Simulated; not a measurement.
# S4CuAl2, r2SCAN: a self-consistent calculation at fixed positions

Program: an electronic-structure code (development build), plane waves with its own PAW datasets. The cell is a known structure type with other elements put in, at an estimated volume. It was generated, and needn't be a real material.

## Input

Lengths are in Å, energies in eV and positions fractional. Keys for the starting density, mixing and convergence are left out.

```yaml
crystal:
  lattice:
    - [0.0, 5.36068433, 0.0]
    - [5.36068433, 0.0, 0.0]
    - [2.68034266, 2.68034266, -4.97144719]
  atoms:
    - { symbol: S, position: [0.37, 0.38, 0.74] }
    - { symbol: S, position: [0.62, 0.11, 0.26] }
    - { symbol: S, position: [0.89, 0.88, 0.74] }
    - { symbol: S, position: [0.12, 0.63, 0.26] }
    - { symbol: Cu, position: [0.5, 0.5, 0.0] }
    - { symbol: Al, position: [0.75, 0.25, 0.5] }
    - { symbol: Al, position: [0.0, 0.0, 0.0] }
kpoints:
  mp_grid: { grid: [4, 4, 4], shift: [0.0, 0.0, 0.5] }
magnetization:
  spin_polarized: false
scf:
  occupations: { method: fermi_dirac, width: 0.048 }
  lower_state_search: "off"
hamiltonian:
  pseudopotentials: { kind: paw }
  xc: r2scan
basis:
  ecutwfc: 500
```

## Result

- Free energy: -11341.6815 eV per cell, -1620.2402 eV per atom (its zero depends on the PAW datasets)
- Energy extrapolated to zero smearing: -11341.6486 eV per cell
- Valence electrons: 49
- k-points at the start of the run: 12
- Spin: not polarised

Electrons near each atom are the smooth valence density's integral over a sphere (radii in Å: S 1.32, Cu 1.40, Al 1.40). The spheres may overlap, only waves up to 11 Å⁻¹ are summed, and the values aren't ionic charges.

| Atom | Electrons |
|---|---|
| S 1 | 5.45 |
| S 2 | 5.45 |
| S 3 | 5.45 |
| S 4 | 5.45 |
| Cu 5 | 18.59 |
| Al 6 | 2.46 |
| Al 7 | 2.48 |

Long-wave Fourier components of the smooth valence density, as its integral over the cell times exp(-iG·r), in electrons:

| h k l | d, Å | Re | Im |
|---|---|---|---|
| 0 0 1 | 4.971 | 15.8 | 0.00 |
| 1 0 0 | 4.719 | -15.0 | 0.97 |
| 0 1 0 | 4.719 | -15.0 | -0.97 |
| 0 1 1 | 4.719 | -15.0 | 0.97 |
| 1 0 1 | 4.719 | -15.0 | -0.97 |
| 1 1 1 | 3.791 | 15.7 | 0.00 |
| 1 -1 0 | 3.791 | 15.7 | 0.00 |
| 1 1 0 | 3.014 | 15.5 | 10.7 |
| 1 -1 1 | 3.014 | 15.5 | 10.7 |
| 1 -1 -1 | 3.014 | 15.5 | -10.7 |
| 1 1 2 | 3.014 | 15.5 | -10.7 |
| 0 1 2 | 2.819 | -14.1 | -0.40 |
| 0 1 -1 | 2.819 | -14.1 | 0.40 |
| 1 0 -1 | 2.819 | -14.1 | -0.40 |

This state isn't known to be the ground state.
